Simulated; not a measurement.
# CuHg2Ti, a composed functional: a self-consistent calculation at fixed positions

Program: an electronic-structure code (development build), plane waves with its own PAW datasets. The cell is strained, with displaced atoms. It was generated, and needn't be a real material.

## Input

Lengths are in Å, energies in eV and positions fractional. Keys for the starting density, mixing and convergence are left out.

```yaml
crystal:
  lattice:
    - [-0.005419, 3.04644, 3.010756]
    - [3.270759, -0.058592, 3.06393]
    - [3.200948, 3.029803, 0.011219]
  atoms:
    - { symbol: Cu, position: [0.520224, 0.508503, 0.498727], spin: 1.0 }
    - { symbol: Hg, position: [0.708901, 0.782205, 0.839116] }
    - { symbol: Hg, position: [0.907045, 0.042092, 0.971851] }
    - { symbol: Ti, position: [0.252874, 0.30923, 0.247756], spin: 1.0 }
kpoints:
  mp_grid: { grid: [5, 5, 5], shift: [0, 0, 0] }
magnetization:
  spin_polarized: true
scf:
  occupations: { method: fermi_dirac }
hamiltonian:
  pseudopotentials: { kind: paw }
  xc: { preset: r2scan0, exx: 0.28 }
basis:
  ecutwfc: 500
```

## Result

- Free energy: -36776.0897 eV per cell, -9194.0224 eV per atom (its zero depends on the PAW datasets)
- Energy extrapolated to zero smearing: -36776.0855 eV per cell
- Valence electrons: 71
- k-points at the start of the run: 63
- Spin: collinear
- Total spin moment of the cell: about 1.3 μB

Electrons near each atom are the smooth valence density's integral over a sphere (radii in Å: Cu 1.40, Hg 1.40, Ti 1.40). The spheres may overlap, only waves up to 11 Å⁻¹ are summed, and the values aren't ionic charges. The spin moments are the program's own, from other spheres that don't overlap.

| Atom | Electrons | Spin moment, μB |
|---|---|---|
| Cu 1 | 18.98 | 0.01 |
| Hg 2 | 19.41 | 0.01 |
| Hg 3 | 19.53 | 0.01 |
| Ti 4 | 11.11 | 1.06 |

Long-wave Fourier components of the smooth valence density, as its integral over the cell times exp(-iG·r), in electrons:

| h k l | d, Å | Re | Im |
|---|---|---|---|
| 0 1 0 | 3.659 | -2.08 | 3.39 |
| 1 0 0 | 3.576 | -7.55 | 15.3 |
| 1 1 1 | 3.568 | -6.81 | 4.67 |
| 0 0 1 | 3.554 | 5.90 | 6.12 |
| 0 1 1 | 3.237 | 11.5 | 10.1 |
| 1 0 1 | 3.067 | 4.36 | 10.8 |
| 1 1 0 | 3.031 | 7.11 | 3.44 |
| 1 -1 0 | 2.253 | 32.0 | 12.0 |
| 1 2 1 | 2.235 | 31.9 | -10.4 |
| 1 1 2 | 2.200 | 28.4 | -6.13 |
| 1 0 -1 | 2.191 | 31.6 | 8.12 |
| 0 1 -1 | 2.170 | 33.1 | -3.43 |
| 2 1 1 | 2.141 | 28.6 | -0.12 |
| 0 2 1 | 1.957 | -7.18 | -2.19 |

This state isn't known to be the ground state.
